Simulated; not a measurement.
# Sn3Mg6, a composed functional: a self-consistent calculation at fixed positions

Program: an electronic-structure code (development build), plane waves with its own PAW datasets. The cell is a stack of two films. It was generated, and needn't be a real material.

## Input

Lengths are in Å, energies in eV and positions fractional. Keys for the starting density, mixing and convergence are left out.

```yaml
crystal:
  lattice:
    - [4.730187, 0.011164, 0.077069]
    - [2.355425, -4.22747, -0.028761]
    - [0.20253, 0.204204, 12.54468]
  atoms:
    - { symbol: Sn, position: [0.111223, 0.408556, 0.27344] }
    - { symbol: Mg, position: [0.120031, 0.399319, 0.034369] }
    - { symbol: Mg, position: [0.783898, 0.014753, 0.190496] }
    - { symbol: Sn, position: [0.518576, 0.663694, 0.60001] }
    - { symbol: Sn, position: [0.774242, 0.053795, 0.938642] }
    - { symbol: Mg, position: [0.451737, 0.749954, 0.360749] }
    - { symbol: Mg, position: [0.845131, 0.052987, 0.669656] }
    - { symbol: Mg, position: [0.152579, 0.3486, 0.528782] }
    - { symbol: Mg, position: [0.533702, 0.723142, 0.837798] }
kpoints:
  mp_grid: { grid: [4, 4, 2], shift: [0.5, 0.5, 0.0] }
magnetization:
  spin_polarized: false
scf:
  occupations: { method: gaussian, width: 0.2241 }
  lower_state_search: "off"
hamiltonian:
  pseudopotentials: { kind: paw }
  xc: { exchange: r2scan, correlation: pbe }
basis:
  ecutwfc: 500
```

## Result

- Free energy: -29674.8470 eV per cell, -3297.2052 eV per atom (its zero depends on the PAW datasets)
- Energy extrapolated to zero smearing: -29674.8325 eV per cell
- Valence electrons: 102
- k-points at the start of the run: 16
- Spin: not polarised

Electrons near each atom are the smooth valence density's integral over a sphere (radii in Å: Sn 1.40, Mg 1.40). The spheres may overlap, only waves up to 11 Å⁻¹ are summed, and the values aren't ionic charges.

| Atom | Electrons |
|---|---|
| Sn 1 | 12.38 |
| Mg 2 | 8.74 |
| Mg 3 | 8.76 |
| Sn 4 | 12.44 |
| Sn 5 | 12.32 |
| Mg 6 | 8.76 |
| Mg 7 | 8.79 |
| Mg 8 | 8.81 |
| Mg 9 | 8.75 |

Long-wave Fourier components of the smooth valence density, as its integral over the cell times exp(-iG·r), in electrons:

| h k l | d, Å | Re | Im |
|---|---|---|---|
| 0 0 1 | 12.535 | -2.69 | -0.42 |
| 0 0 2 | 6.268 | 0.41 | -3.24 |
| 0 1 0 | 4.231 | -1.28 | 1.11 |
| 0 0 3 | 4.178 | 11.2 | 28.0 |
| 1 0 0 | 4.135 | 0.35 | 6.47 |
| 1 1 0 | 4.121 | -6.20 | -1.19 |
| 0 1 -1 | 4.049 | 19.6 | -15.3 |
| 1 0 1 | 3.979 | -3.84 | 0.46 |
| 0 1 1 | 3.971 | 3.10 | 0.01 |
| 1 1 1 | 3.929 | 5.96 | 33.0 |
| 1 1 -1 | 3.900 | -8.52 | 1.94 |
| 1 0 -1 | 3.876 | 21.1 | 23.8 |
| 0 1 -2 | 3.560 | 3.38 | -7.88 |
| 1 0 2 | 3.523 | 4.53 | -16.9 |

This state isn't known to be the ground state.
